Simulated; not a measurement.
# C8Cu4Rb4, PBE: a self-consistent calculation at fixed positions

Program: an electronic-structure code (development build), plane waves with its own PAW datasets. The cell is a slab in vacuum. It was generated, and needn't be a real material.

## Input

Lengths are in Å, energies in eV and positions fractional. Keys for the starting density, mixing and convergence are left out.

```yaml
crystal:
  lattice:
    - [6.647661, 0.0, 0.0]
    - [-0.071507, 4.267596, 0.0]
    - [0.0, 0.0, 23.031163]
  atoms:
    - { symbol: C, position: [0.741408, 0.040227, 0.115087] }
    - { symbol: C, position: [0.18433, 0.997133, 0.25195] }
    - { symbol: C, position: [0.611538, 0.952562, 0.395081] }
    - { symbol: C, position: [0.067768, 0.971664, 0.529752] }
    - { symbol: C, position: [0.866478, 0.979492, 0.082191] }
    - { symbol: C, position: [0.320405, 0.023693, 0.218734] }
    - { symbol: C, position: [0.783993, 0.007703, 0.36357] }
    - { symbol: C, position: [0.221433, 0.934579, 0.50148] }
    - { symbol: Cu, position: [0.084329, 0.004005, 0.03277] }
    - { symbol: Cu, position: [0.51717, 0.020783, 0.166992] }
    - { symbol: Cu, position: [0.969384, 0.993039, 0.314803] }
    - { symbol: Cu, position: [0.430605, 0.98542, 0.446824] }
    - { symbol: Rb, position: [0.607139, 0.485158, 0.02534] }
    - { symbol: Rb, position: [0.013506, 0.444784, 0.16599] }
    - { symbol: Rb, position: [0.467246, 0.502396, 0.310299] }
    - { symbol: Rb, position: [0.946875, 0.459793, 0.440689] }
kpoints:
  mp_grid: { grid: [3, 4, 1], shift: [0.5, 0.5, 0.0] }
magnetization:
  spin_polarized: false
scf:
  occupations: { method: fermi_dirac }
  lower_state_search: "off"
hamiltonian:
  pseudopotentials: { kind: paw }
  xc: pbe
basis:
  ecutwfc: 420
```

## Result

- Free energy: -41565.2304 eV per cell, -2597.8269 eV per atom (its zero depends on the PAW datasets)
- Energy extrapolated to zero smearing: -41565.1056 eV per cell
- Valence electrons: 144
- k-points at the start of the run: 6
- Spin: not polarised

Electrons near each atom are the smooth valence density's integral over a sphere (radii in Å: C 1.06, Cu 1.40, Rb 1.40). The spheres may overlap, only waves up to 11 Å⁻¹ are summed, and the values aren't ionic charges.

| Atom | Electrons |
|---|---|
| C 1 | 4.56 |
| C 2 | 4.39 |
| C 3 | 4.21 |
| C 4 | 4.08 |
| C 5 | 4.60 |
| C 6 | 4.59 |
| C 7 | 4.27 |
| C 8 | 4.32 |
| Cu 9 | 18.46 |
| Cu 10 | 19.02 |
| Cu 11 | 19.06 |
| Cu 12 | 19.12 |
| Rb 13 | 7.46 |
| Rb 14 | 7.48 |
| Rb 15 | 7.47 |
| Rb 16 | 7.49 |

Long-wave Fourier components of the smooth valence density, as its integral over the cell times exp(-iG·r), in electrons:

| h k l | d, Å | Re | Im |
|---|---|---|---|
| 0 0 1 | 23.031 | -2.38 | -81.3 |
| 0 0 2 | 11.516 | 16.3 | 0.33 |
| 0 0 3 | 7.677 | 0.41 | -30.1 |
| 1 0 0 | 6.647 | 4.62 | -5.92 |
| 1 0 1 | 6.386 | 10.0 | 6.58 |
| 1 0 -1 | 6.386 | 6.45 | 4.65 |
| 0 0 4 | 5.758 | 9.71 | 0.09 |
| 1 0 2 | 5.757 | 2.66 | -4.00 |
| 1 0 -2 | 5.757 | 4.83 | -9.60 |
| 1 0 3 | 5.025 | 38.8 | 13.8 |
| 1 0 -3 | 5.025 | 23.0 | 2.19 |
| 0 0 5 | 4.606 | 3.42 | -11.2 |
| 1 0 4 | 4.352 | 16.0 | -65.4 |
| 1 0 -4 | 4.352 | 4.77 | 19.1 |

This state isn't known to be the ground state.
